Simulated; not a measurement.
# Si2ThOs2, PBE: a self-consistent calculation at fixed positions

Program: an electronic-structure code (development build), plane waves with its own PAW datasets. The cell is strained, with displaced atoms. It was generated, and needn't be a real material.

## Input

Lengths are in Å, energies in eV and positions fractional. Keys for the starting density, mixing and convergence are left out.

```yaml
crystal:
  lattice:
    - [0.010386, 4.138893, -0.044279]
    - [4.245481, 0.010386, -0.064204]
    - [2.203099, 2.126478, -5.044756]
  atoms:
    - { symbol: Si, position: [0.410109, 0.387429, 0.228027] }
    - { symbol: Si, position: [0.585974, 0.645825, 0.738249] }
    - { symbol: Th, position: [0.984745, 0.971828, 0.003504] }
    - { symbol: Os, position: [0.718739, 0.247529, 0.491994] }
    - { symbol: Os, position: [0.261936, 0.766804, 0.481085] }
kpoints:
  mp_grid: { grid: [5, 5, 4], shift: [0.0, 0.5, 0.0] }
magnetization:
  spin_polarized: false
scf:
  occupations: { method: fermi_dirac }
  lower_state_search: "off"
hamiltonian:
  pseudopotentials: { kind: paw }
  xc: pbe
basis:
  ecutwfc: 420
```

## Result

- Free energy: -37277.4058 eV per cell, -7455.4812 eV per atom (its zero depends on the PAW datasets)
- Energy extrapolated to zero smearing: -37277.3638 eV per cell
- Valence electrons: 52
- k-points at the start of the run: 51
- Spin: not polarised

Electrons near each atom are the smooth valence density's integral over a sphere (radii in Å: Si 1.40, Th 1.40, Os 1.40). The spheres may overlap, only waves up to 11 Å⁻¹ are summed, and the values aren't ionic charges.

| Atom | Electrons |
|---|---|
| Si 1 | 4.07 |
| Si 2 | 4.07 |
| Th 3 | 8.57 |
| Os 4 | 15.12 |
| Os 5 | 15.09 |

Long-wave Fourier components of the smooth valence density, as its integral over the cell times exp(-iG·r), in electrons:

| h k l | d, Å | Re | Im |
|---|---|---|---|
| 0 0 1 | 4.988 | -17.9 | -2.35 |
| 0 1 1 | 3.948 | 2.43 | 0.93 |
| 0 1 0 | 3.864 | 4.57 | 1.26 |
| 1 0 1 | 3.851 | 6.06 | 0.52 |
| 1 0 0 | 3.794 | -0.49 | 0.33 |
| 1 1 1 | 2.970 | -12.0 | -0.84 |
| 1 -1 0 | 2.956 | -12.1 | -1.96 |
| 0 1 2 | 2.657 | 3.67 | 0.46 |
| 1 0 2 | 2.619 | 2.81 | 0.15 |
| 1 1 2 | 2.593 | 17.3 | 3.39 |
| 0 1 -1 | 2.580 | 2.03 | 0.53 |
| 1 0 -1 | 2.566 | 5.76 | 0.18 |
| 1 -1 -1 | 2.550 | 17.8 | 0.17 |
| 1 -1 1 | 2.537 | 16.8 | 2.48 |

This state isn't known to be the ground state.
